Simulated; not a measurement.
# Pd2Pb4, r2SCAN0: a self-consistent calculation at fixed positions

Program: an electronic-structure code (development build), plane waves with its own PAW datasets. The cell matches entry 1524520 of the Crystallography Open Database, at 1.042 times its volume per atom.

## Input

Lengths are in Å, energies in eV and positions fractional. Keys for the starting density, mixing and convergence are left out.

```yaml
crystal:
  lattice:
    - [-3.47949774, 3.47949774, 2.96200798]
    - [3.47949774, -3.47949774, 2.96200798]
    - [3.47949774, 3.47949774, -2.96200798]
  atoms:
    - { symbol: Pd, position: [0.25, 0.25, 0.0] }
    - { symbol: Pd, position: [0.75, 0.75, 0.0] }
    - { symbol: Pb, position: [0.6636, 0.1636, 0.8272] }
    - { symbol: Pb, position: [0.1636, 0.3364, 0.5] }
    - { symbol: Pb, position: [0.3364, 0.8364, 0.1728] }
    - { symbol: Pb, position: [0.8364, 0.6636, 0.5] }
kpoints:
  mp_grid: { grid: [2, 2, 2], shift: [0, 0, 0] }
magnetization:
  spin_polarized: false
scf:
  occupations: { method: fermi_dirac }
hamiltonian:
  pseudopotentials: { kind: paw }
  xc: r2scan0
basis:
  ecutwfc: 500
```

## Result

The hybrid ran on the mesh above. Its free energy and density were then corrected to a 4×4×4 mesh, by adding the change that an r2SCAN run showed between the two meshes.

- Free energy: -61643.8353 eV per cell, -10273.9726 eV per atom (its zero depends on the PAW datasets)
- Valence electrons: 92
- k-points at the start of the run: 4
- Spin: not polarised

Electrons near each atom are the smooth valence density's integral over a sphere (radii in Å: Pd 1.40, Pb 1.40). The spheres may overlap, only waves up to 11 Å⁻¹ are summed, and the values aren't ionic charges.

| Atom | Electrons |
|---|---|
| Pd 1 | 17.30 |
| Pd 2 | 17.30 |
| Pb 3 | 11.99 |
| Pb 4 | 11.99 |
| Pb 5 | 11.99 |
| Pb 6 | 11.99 |

Long-wave Fourier components of the smooth valence density, as its integral over the cell times exp(-iG·r), in electrons:

| h k l | d, Å | Re | Im |
|---|---|---|---|
| 0 0 1 | 4.921 | 19.0 | 0.00 |
| 1 -1 0 | 4.921 | 19.0 | 0.00 |
| 1 -1 1 | 3.479 | 10.0 | 0.00 |
| 1 -1 -1 | 3.479 | 10.0 | 0.00 |
| 1 1 -1 | 2.962 | 6.34 | 0.00 |
| 0 1 1 | 2.755 | 20.6 | 0.00 |
| 0 1 -2 | 2.755 | -20.6 | 0.00 |
| 1 0 1 | 2.755 | -20.6 | 0.00 |
| 1 0 -2 | 2.755 | 20.6 | 0.00 |
| 1 -2 0 | 2.755 | -20.6 | 0.00 |
| 1 -2 1 | 2.755 | 20.6 | 0.00 |
| 2 -1 0 | 2.755 | 20.6 | 0.00 |
| 2 -1 -1 | 2.755 | -20.6 | 0.00 |
| 0 2 -1 | 2.538 | -26.7 | 0.00 |

This state isn't known to be the ground state.
